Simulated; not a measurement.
# ZnF7, r2SCAN: a self-consistent calculation at fixed positions

Program: an electronic-structure code (development build), plane waves with its own PAW datasets. The cell is a crystal's, with a point defect. It was generated, and needn't be a real material.

## Input

Lengths are in Å, energies in eV and positions fractional. Keys for the starting density, mixing and convergence are left out.

```yaml
crystal:
  lattice:
    - [6.735251, 0.04238, -0.12443]
    - [0.04238, 6.713538, -0.049046]
    - [-0.12443, -0.049046, 6.949643]
  atoms:
    - { symbol: Zn, position: [0.988522, 0.004788, 0.004513] }
    - { symbol: F, position: [0.506185, 0.506189, 0.503833] }
    - { symbol: F, position: [0.228286, 0.517334, 0.98949] }
    - { symbol: F, position: [0.984382, 0.735842, 0.50493] }
    - { symbol: F, position: [0.744526, 0.495389, 0.004635] }
    - { symbol: F, position: [0.988819, 0.251544, 0.50015] }
    - { symbol: F, position: [0.510706, 0.007908, 0.755651] }
    - { symbol: F, position: [0.494801, 0.998587, 0.256156] }
kpoints:
  mp_grid: { grid: [3, 3, 3], shift: [0.5, 0.0, 0.5] }
magnetization:
  spin_polarized: false
scf:
  occupations: { method: fermi_dirac }
  lower_state_search: "off"
hamiltonian:
  pseudopotentials: { kind: paw }
  xc: r2scan
total_charge: -1
basis:
  ecutwfc: 500
```

## Result

- Free energy: -8970.0864 eV per cell, -1121.2608 eV per atom (its zero depends on the PAW datasets)
- Energy extrapolated to zero smearing: -8969.4787 eV per cell
- Valence electrons: 62
- k-points at the start of the run: 14
- Spin: not polarised

Electrons near each atom are the smooth valence density's integral over a sphere (radii in Å: Zn 1.40, F 0.96). The spheres may overlap, only waves up to 11 Å⁻¹ are summed, and the values aren't ionic charges.

| Atom | Electrons |
|---|---|
| Zn 1 | 10.29 |
| F 2 | 6.35 |
| F 3 | 6.41 |
| F 4 | 6.40 |
| F 5 | 6.41 |
| F 6 | 6.41 |
| F 7 | 6.41 |
| F 8 | 6.41 |

Long-wave Fourier components of the smooth valence density, as its integral over the cell times exp(-iG·r), in electrons:

| h k l | d, Å | Re | Im |
|---|---|---|---|
| 0 0 1 | 6.946 | 3.62 | 0.34 |
| 1 0 0 | 6.732 | 4.23 | 2.45 |
| 0 1 0 | 6.713 | 2.96 | 0.19 |
| 1 0 -1 | 4.924 | 3.99 | -0.39 |
| 0 1 -1 | 4.861 | 3.76 | 0.68 |
| 0 1 1 | 4.793 | 3.98 | -0.69 |
| 1 1 0 | 4.782 | 2.65 | 0.32 |
| 1 0 1 | 4.749 | 3.85 | -0.68 |
| 1 -1 0 | 4.724 | 1.15 | 0.75 |
| 1 1 -1 | 4.006 | 5.90 | 1.14 |
| 1 -1 -1 | 3.935 | 2.71 | 0.98 |
| 1 -1 1 | 3.878 | 1.47 | 0.55 |
| 1 1 1 | 3.875 | 2.44 | 0.85 |
| 0 0 2 | 3.473 | 26.1 | 0.14 |

This state isn't known to be the ground state.
